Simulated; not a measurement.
# Zn2Te2N4H8, PBE: a self-consistent calculation at fixed positions

Program: an electronic-structure code (development build), plane waves with its own PAW datasets. The cell comes from a database entry, at a slightly scaled volume.

## Input

Lengths are in Å, energies in eV and positions fractional. Keys for the starting density, mixing and convergence are left out.

```yaml
crystal:
  lattice:
    - [4.221912, 0.0, 0.0]
    - [0.0, 6.905229, 0.0]
    - [-1.133313, 0.0, 7.214128]
  atoms:
    - { symbol: Zn, position: [0.7668, 0.9555, 0.5505] }
    - { symbol: Zn, position: [0.2332, 0.4555, 0.4495] }
    - { symbol: Te, position: [0.78305, 0.3284, 0.62736] }
    - { symbol: Te, position: [0.21695, 0.8284, 0.37264] }
    - { symbol: "N", position: [0.831, 0.836, 0.8168] }
    - { symbol: "N", position: [0.169, 0.336, 0.1832] }
    - { symbol: H, position: [0.812, 0.689093, 0.805491] }
    - { symbol: H, position: [0.188, 0.189093, 0.194509] }
    - { symbol: H, position: [0.057964, 0.866337, 0.880531] }
    - { symbol: H, position: [0.942036, 0.366337, 0.119469] }
    - { symbol: "N", position: [0.606, 0.904, 0.9323] }
    - { symbol: "N", position: [0.394, 0.404, 0.0677] }
    - { symbol: H, position: [0.602, 0.0404, 0.9186] }
    - { symbol: H, position: [0.398, 0.5404, 0.0814] }
    - { symbol: H, position: [0.7532, 0.8815, 0.0581] }
    - { symbol: H, position: [0.2468, 0.3815, 0.9419] }
kpoints:
  mp_grid: { grid: [4, 3, 3], shift: [0.5, 0.0, 0.0] }
magnetization:
  spin_polarized: false
scf:
  occupations: { method: fermi_dirac }
  lower_state_search: "off"
hamiltonian:
  pseudopotentials: { kind: paw }
  xc: pbe
basis:
  ecutwfc: 420
```

## Result

- Free energy: -22263.4761 eV per cell, -1391.4673 eV per atom (its zero depends on the PAW datasets)
- Energy extrapolated to zero smearing: -22263.4761 eV per cell
- Valence electrons: 84
- k-points at the start of the run: 12
- Spin: not polarised

Electrons near each atom are the smooth valence density's integral over a sphere (radii in Å: Zn 1.40, Te 1.40, N 1.02, H 0.66). The spheres may overlap, only waves up to 11 Å⁻¹ are summed, and the values aren't ionic charges.

| Atom | Electrons |
|---|---|
| Zn 1 | 11.35 |
| Zn 2 | 11.35 |
| Te 3 | 14.25 |
| Te 4 | 14.25 |
| N 5 | 5.52 |
| N 6 | 5.52 |
| H 7 | 0.96 |
| H 8 | 0.96 |
| H 9 | 0.96 |
| H 10 | 0.96 |
| N 11 | 5.53 |
| N 12 | 5.53 |
| H 13 | 1.12 |
| H 14 | 1.12 |
| H 15 | 0.94 |
| H 16 | 0.94 |

Long-wave Fourier components of the smooth valence density, as its integral over the cell times exp(-iG·r), in electrons:

| h k l | d, Å | Re | Im |
|---|---|---|---|
| 0 0 1 | 7.214 | -23.9 | 0.00 |
| 0 1 1 | 4.988 | 4.23 | 4.89 |
| 0 1 -1 | 4.988 | -4.23 | -4.89 |
| 1 0 0 | 4.171 | 5.16 | 0.00 |
| 1 0 -1 | 3.881 | 21.7 | 0.00 |
| 0 0 2 | 3.607 | 15.0 | 0.00 |
| 1 1 0 | 3.570 | 4.01 | 15.7 |
| 1 -1 0 | 3.570 | -4.01 | 15.7 |
| 0 2 0 | 3.453 | 2.90 | 42.0 |
| 1 0 1 | 3.390 | -37.1 | 0.00 |
| 1 1 -1 | 3.383 | -13.0 | -2.45 |
| 1 -1 -1 | 3.383 | 13.0 | -2.45 |
| 0 1 2 | 3.197 | -23.0 | 7.44 |
| 0 1 -2 | 3.197 | 23.0 | -7.44 |

This state isn't known to be the ground state.
